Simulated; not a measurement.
# Ni4Yb2, PBE: a self-consistent calculation at fixed positions

Program: an electronic-structure code (development build), plane waves with its own PAW datasets. The cell matches entry 1538937 of the Crystallography Open Database, at 1.032 times its volume per atom.

## Input

Lengths are in Å, energies in eV and positions fractional. Keys for the starting density, mixing and convergence are left out.

```yaml
crystal:
  lattice:
    - [0.0, 3.58680008, 3.58680008]
    - [3.58680008, 0.0, 3.58680008]
    - [3.58680008, 3.58680008, 0.0]
  atoms:
    - { symbol: Ni, position: [0.625, 0.625, 0.625], spin: 2.67 }
    - { symbol: Ni, position: [0.125, 0.625, 0.625], spin: 2.67 }
    - { symbol: Ni, position: [0.625, 0.625, 0.125], spin: -2.67 }
    - { symbol: Ni, position: [0.625, 0.125, 0.625], spin: -2.67 }
    - { symbol: Yb, position: [0.0, 0.0, 0.0], spin: -2.0 }
    - { symbol: Yb, position: [0.25, 0.25, 0.25], spin: -2.0 }
kpoints:
  mp_grid: { grid: [4, 4, 4], shift: [0.0, 0.0, 0.0] }
magnetization:
  spin_polarized: true
scf:
  occupations: { method: cold, width: 0.0881 }
hamiltonian:
  pseudopotentials: { kind: paw }
  xc: pbe
basis:
  ecutwfc: 420
```

## Result

- Free energy: -50950.8409 eV per cell, -8491.8068 eV per atom (its zero depends on the PAW datasets)
- Energy extrapolated to zero smearing: -50950.8660 eV per cell
- Valence electrons: 120
- k-points at the start of the run: 18
- Spin: collinear
- Total spin moment of the cell: about -0.5 μB

Electrons near each atom are the smooth valence density's integral over a sphere (radii in Å: Ni 1.38, Yb 1.40). The spheres may overlap, only waves up to 11 Å⁻¹ are summed, and the values aren't ionic charges. The spin moments are the program's own, from other spheres that don't overlap.

| Atom | Electrons | Spin moment, μB |
|---|---|---|
| Ni 1 | 17.72 | -0.01 |
| Ni 2 | 17.72 | -0.01 |
| Ni 3 | 17.72 | -0.01 |
| Ni 4 | 17.72 | -0.01 |
| Yb 5 | 22.19 | -0.21 |
| Yb 6 | 22.19 | -0.21 |

Long-wave Fourier components of the smooth valence density, as its integral over the cell times exp(-iG·r), in electrons:

| h k l | d, Å | Re | Im |
|---|---|---|---|
| 0 0 1 | 4.142 | -2.60 | 2.60 |
| 0 1 0 | 4.142 | -2.60 | 2.60 |
| 1 0 0 | 4.142 | -2.60 | 2.60 |
| 1 1 1 | 4.142 | -2.60 | -2.60 |
| 0 1 -1 | 2.536 | 29.3 | 0.00 |
| 1 0 -1 | 2.536 | 29.3 | 0.00 |
| 1 1 2 | 2.536 | 29.3 | 0.00 |
| 1 2 1 | 2.536 | 29.3 | 0.00 |
| 1 -1 0 | 2.536 | 29.3 | 0.00 |
| 2 1 1 | 2.536 | 29.3 | 0.00 |
| 0 1 2 | 2.163 | 28.6 | 28.6 |
| 0 2 1 | 2.163 | 28.6 | 28.6 |
| 1 0 2 | 2.163 | 28.6 | 28.6 |
| 1 1 -1 | 2.163 | 28.6 | -28.6 |

This state isn't known to be the ground state.
